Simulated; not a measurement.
# FeAlF5, r2SCAN +U with spin-orbit coupling: a self-consistent calculation at fixed positions

Program: an electronic-structure code (development build), plane waves with its own PAW datasets. The cell is strained, with displaced atoms. It was generated, and needn't be a real material.

## Input

Lengths are in Å, energies in eV and positions fractional. Keys for the starting density, mixing and convergence are left out.

```yaml
crystal:
  lattice:
    - [-0.051998, 0.089748, 3.520334]
    - [3.60194, -2.982083, 1.627627]
    - [3.758758, 3.107618, -1.736215]
  atoms:
    - { symbol: Fe, position: [0.006105, 0.988826, 0.973926], spin: 4, spin_axis: [0.72607, 0.60029, -0.33538] }
    - { symbol: Al, position: [0.958076, 0.487105, 0.445468] }
    - { symbol: F, position: [0.045398, 0.739124, 0.74666] }
    - { symbol: F, position: [0.066922, 0.277067, 0.283342] }
    - { symbol: F, position: [0.479818, 0.502373, 0.502906] }
    - { symbol: F, position: [0.734545, 0.788599, 0.239002] }
    - { symbol: F, position: [0.291659, 0.226865, 0.797877] }
kpoints:
  mp_grid: { grid: [6, 4, 4], shift: [0.5, 0.5, 0.5] }
magnetization:
  noncollinear: true
  spin_orbit: true
scf:
  occupations: { method: fermi_dirac }
hamiltonian:
  pseudopotentials: { kind: paw_fr }
  xc: r2scan
  hubbard:
    projectors: all-electron-ortho-atomic
    sites: [{ species: Fe, l: d, u_eff: 3.18 }]
basis:
  ecutwfc: 500
```

## Result

- Free energy: -9077.8824 eV per cell, -1296.8403 eV per atom (its zero depends on the PAW datasets)
- Energy extrapolated to zero smearing: -9077.8824 eV per cell
- Valence electrons: 54
- k-points at the start of the run: 96
- Spin: spinor wavefunctions
- Total spin moment of the cell: about (2.9, 2.4, -1.3) μB

Electrons near each atom are the smooth valence density's integral over a sphere (radii in Å: Fe 1.40, Al 1.40, F 0.96). The spheres may overlap, only waves up to 11 Å⁻¹ are summed, and the values aren't ionic charges. The spin moments are the program's own, under a smooth weight round each atom that overlaps its neighbours', so an atom can show some of a neighbour's spin and they needn't add up to the total.

| Atom | Electrons | Spin moment (x, y, z), μB |
|---|---|---|
| Fe 1 | 15.43 | 2.58, 2.13, -1.19 |
| Al 2 | 7.23 | 0.01, 0.01, -0.01 |
| F 3 | 6.83 | 0.31, 0.26, -0.14 |
| F 4 | 6.95 | 0.06, 0.05, -0.03 |
| F 5 | 6.88 | 0.00, 0.00, 0.00 |
| F 6 | 6.87 | 0.08, 0.07, -0.04 |
| F 7 | 6.78 | 0.12, 0.10, -0.06 |

Eigenvalues of the Hubbard occupation matrices (spin and orbital together):

- Fe 1 3d: 0.04 0.04 0.04 0.10 0.99 0.99 1.00 1.00 1.00 1.00

Long-wave Fourier components of the smooth valence density, as its integral over the cell times exp(-iG·r), in electrons:

| h k l | d, Å | Re | Im |
|---|---|---|---|
| 0 0 1 | 4.811 | 6.48 | 1.81 |
| 0 1 0 | 4.647 | 6.61 | 0.91 |
| 0 1 1 | 3.678 | 19.0 | 2.80 |
| 1 0 -1 | 3.211 | 4.62 | -1.69 |
| 1 1 0 | 3.135 | 3.53 | 3.11 |
| 1 0 0 | 3.125 | 14.9 | -4.77 |
| 0 1 -1 | 3.085 | 18.2 | -1.44 |
| 1 1 -1 | 2.989 | 14.3 | -5.54 |
| 0 0 2 | 2.406 | -3.70 | 7.02 |
| 1 -1 -1 | 2.393 | -6.17 | -1.72 |
| 1 0 -2 | 2.370 | -6.52 | -3.20 |
| 1 1 1 | 2.370 | -4.55 | 6.36 |
| 0 2 0 | 2.324 | -3.37 | 3.05 |
| 0 1 2 | 2.306 | 8.96 | 2.68 |

This state isn't known to be the ground state.
